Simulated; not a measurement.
# K2ScF6Na, revPBE: a self-consistent calculation at fixed positions

Program: an electronic-structure code (development build), plane waves with its own PAW datasets. The cell is strained, with displaced atoms. It was generated, and needn't be a real material.

## Input

Lengths are in Å, energies in eV and positions fractional. Keys for the starting density, mixing and convergence are left out.

```yaml
crystal:
  lattice:
    - [-0.000747, 4.24817, 4.252437]
    - [4.242813, -0.0029, 4.25459]
    - [4.240608, 4.248119, -0.000695]
  atoms:
    - { symbol: K, position: [0.255341, 0.251994, 0.259028] }
    - { symbol: K, position: [0.761656, 0.74034, 0.761589] }
    - { symbol: Sc, position: [0.997496, 0.006676, 0.996247] }
    - { symbol: F, position: [0.749214, 0.232202, 0.236687] }
    - { symbol: F, position: [0.225544, 0.766342, 0.252331] }
    - { symbol: F, position: [0.234398, 0.777847, 0.761298] }
    - { symbol: F, position: [0.775955, 0.236898, 0.754975] }
    - { symbol: F, position: [0.246017, 0.235886, 0.755952] }
    - { symbol: F, position: [0.756466, 0.759547, 0.234862] }
    - { symbol: Na, position: [0.505961, 0.483492, 0.50833] }
kpoints:
  mp_grid: { grid: [4, 4, 4], shift: [0.5, 0.5, 0.5] }
magnetization:
  spin_polarized: false
scf:
  occupations: { method: fermi_dirac, width: 0.0133 }
  lower_state_search: "off"
hamiltonian:
  pseudopotentials: { kind: paw }
  xc: revpbe
basis:
  ecutwfc: 420
```

## Result

- Free energy: -11584.3258 eV per cell, -1158.4326 eV per atom (its zero depends on the PAW datasets)
- Energy extrapolated to zero smearing: -11584.3258 eV per cell
- Valence electrons: 80
- k-points at the start of the run: 32
- Spin: not polarised

Electrons near each atom are the smooth valence density's integral over a sphere (radii in Å: K 1.40, Sc 1.40, F 0.96, Na 1.40). The spheres may overlap, only waves up to 11 Å⁻¹ are summed, and the values aren't ionic charges.

| Atom | Electrons |
|---|---|
| K 1 | 7.80 |
| K 2 | 7.80 |
| Sc 3 | 10.29 |
| F 4 | 6.75 |
| F 5 | 6.73 |
| F 6 | 6.75 |
| F 7 | 6.75 |
| F 8 | 6.74 |
| F 9 | 6.73 |
| Na 10 | 8.54 |

Long-wave Fourier components of the smooth valence density, as its integral over the cell times exp(-iG·r), in electrons:

| h k l | d, Å | Re | Im |
|---|---|---|---|
| 0 1 0 | 4.909 | 4.21 | -1.18 |
| 1 0 0 | 4.905 | 4.00 | 0.41 |
| 0 0 1 | 4.905 | 2.71 | 0.59 |
| 1 1 1 | 4.904 | 4.51 | -0.10 |
| 1 1 0 | 4.254 | 15.1 | 0.65 |
| 1 0 1 | 4.250 | 15.3 | 2.52 |
| 0 1 1 | 4.242 | 15.4 | 1.21 |
| 0 1 -1 | 3.007 | 12.0 | 1.12 |
| 2 1 1 | 3.005 | 12.1 | -0.55 |
| 1 2 1 | 3.004 | 12.5 | -1.24 |
| 1 -1 0 | 3.003 | 12.4 | -2.58 |
| 1 0 -1 | 3.003 | 12.0 | 0.27 |
| 1 1 2 | 3.001 | 12.2 | -0.69 |
| 1 2 0 | 2.565 | 0.64 | -1.52 |

This state isn't known to be the ground state.
